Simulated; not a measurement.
# C2O2H4, a composed functional: a self-consistent calculation at fixed positions

Program: an electronic-structure code (development build), plane waves with its own PAW datasets. The system is an isolated atom, molecule or cluster in a periodic box.

## Input

Lengths are in Å, energies in eV and positions fractional. Keys for the starting density, mixing and convergence are left out.

```yaml
crystal:
  lattice:
    - [13.639105, 0.0, 0.0]
    - [0.0, 12.571414, 0.0]
    - [0.0, 0.0, 14.256998]
  atoms:
    - { symbol: C, position: [0.443605046, 0.520716981, 0.578325496] }
    - { symbol: C, position: [0.513246367, 0.481731683, 0.498998655] }
    - { symbol: O, position: [0.608580439, 0.482301694, 0.508230812] }
    - { symbol: O, position: [0.489400035, 0.424662851, 0.425243751] }
    - { symbol: H, position: [0.391419561, 0.571703163, 0.531584469] }
    - { symbol: H, position: [0.481854234, 0.575337149, 0.625544414] }
    - { symbol: H, position: [0.40540438, 0.457824234, 0.609955083] }
    - { symbol: H, position: [0.520319819, 0.458594702, 0.374455586] }
kpoints:
  mp_grid: { grid: [1, 1, 1], shift: [0.0, 0.0, 0.0] }
magnetization:
  spin_polarized: false
scf:
  occupations: { method: fixed }
  lower_state_search: "off"
hamiltonian:
  pseudopotentials: { kind: paw }
  xc: { exchange: slater, correlation: lda }
basis:
  ecutwfc: 420
```

## Result

- Free energy: -1656.5359 eV per cell, -207.0670 eV per atom (its zero depends on the PAW datasets)
- Valence electrons: 24
- k-points at the start of the run: 1
- Spin: not polarised

Electrons near each atom are the smooth valence density's integral over a sphere (radii in Å: C 1.06, O 0.95, H 0.66). The spheres may overlap, only waves up to 11 Å⁻¹ are summed, and the values aren't ionic charges.

| Atom | Electrons |
|---|---|
| C 1 | 4.54 |
| C 2 | 5.16 |
| O 3 | 5.78 |
| O 4 | 6.08 |
| H 5 | 0.77 |
| H 6 | 0.84 |
| H 7 | 0.90 |
| H 8 | 1.10 |

Long-wave Fourier components of the smooth valence density, as its integral over the cell times exp(-iG·r), in electrons:

| h k l | d, Å | Re | Im |
|---|---|---|---|
| 0 0 1 | 14.257 | -21.7 | 0.29 |
| 1 0 0 | 13.639 | -21.4 | 1.37 |
| 0 1 0 | 12.571 | -22.4 | -3.01 |
| 1 0 1 | 9.855 | 20.0 | -1.64 |
| 1 0 -1 | 9.855 | 18.4 | -1.73 |
| 0 1 1 | 9.429 | 18.4 | 2.26 |
| 0 1 -1 | 9.429 | 22.1 | 3.21 |
| 1 1 0 | 9.244 | 20.5 | 1.42 |
| 1 -1 0 | 9.244 | 19.3 | -4.33 |
| 1 1 1 | 7.756 | -17.5 | -0.53 |
| 1 1 -1 | 7.756 | -19.6 | -1.20 |
| 1 -1 1 | 7.756 | -19.8 | 4.33 |
| 1 -1 -1 | 7.756 | -14.8 | 4.39 |
| 0 0 2 | 7.128 | 15.8 | -0.27 |

This state isn't known to be the ground state.
